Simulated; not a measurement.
# Se, a composed functional: a self-consistent calculation at fixed positions

Program: an electronic-structure code (development build), plane waves with its own PAW datasets. The system is an isolated atom, molecule or cluster in a periodic box.

## Input

Lengths are in Å, energies in eV and positions fractional. Keys for the starting density, mixing and convergence are left out.

```yaml
crystal:
  lattice:
    - [9.645842, 0.0, 0.0]
    - [0.0, 8.419639, 0.0]
    - [0.0, 0.0, 9.921248]
  atoms:
    - { symbol: Se, position: [0.429496, 0.843539, 0.860117] }
kpoints:
  mp_grid: { grid: [1, 1, 1], shift: [0.0, 0.0, 0.0] }
magnetization:
  spin_polarized: false
scf:
  occupations: { method: fermi_dirac, width: 0.0357 }
  lower_state_search: "off"
hamiltonian:
  pseudopotentials: { kind: paw }
  xc: { exchange: r2scan, correlation: pbesol }
basis:
  ecutwfc: 500
```

## Result

- Free energy: -5480.1018 eV per cell, -5480.1018 eV per atom (its zero depends on the PAW datasets)
- Energy extrapolated to zero smearing: -5480.0336 eV per cell
- Valence electrons: 16
- k-points at the start of the run: 1
- Spin: not polarised

Electrons near each atom are the smooth valence density's integral over a sphere (radii in Å: Se 1.40). The spheres may overlap, only waves up to 11 Å⁻¹ are summed, and the values aren't ionic charges.

| Atom | Electrons |
|---|---|
| Se 1 | 14.48 |

Long-wave Fourier components of the smooth valence density, as its integral over the cell times exp(-iG·r), in electrons:

| h k l | d, Å | Re | Im |
|---|---|---|---|
| 0 0 1 | 9.921 | 9.76 | 11.8 |
| 1 0 0 | 9.646 | -13.8 | -6.55 |
| 0 1 0 | 8.420 | 8.35 | 12.5 |
| 1 0 1 | 6.916 | -3.61 | -14.2 |
| 1 0 -1 | 6.916 | -13.3 | 6.18 |
| 0 1 1 | 6.420 | -4.15 | 13.8 |
| 0 1 -1 | 6.420 | 14.4 | 1.50 |
| 1 1 0 | 6.343 | -2.08 | -14.3 |
| 1 -1 0 | 6.343 | -12.4 | 7.41 |
| 1 1 1 | 5.344 | 9.29 | -10.3 |
| 1 1 -1 | 5.344 | -11.8 | -7.21 |
| 1 -1 1 | 5.344 | -13.1 | -4.61 |
| 1 -1 -1 | 5.344 | -2.10 | 13.7 |
| 0 0 2 | 4.961 | -2.52 | 13.3 |

This state isn't known to be the ground state.
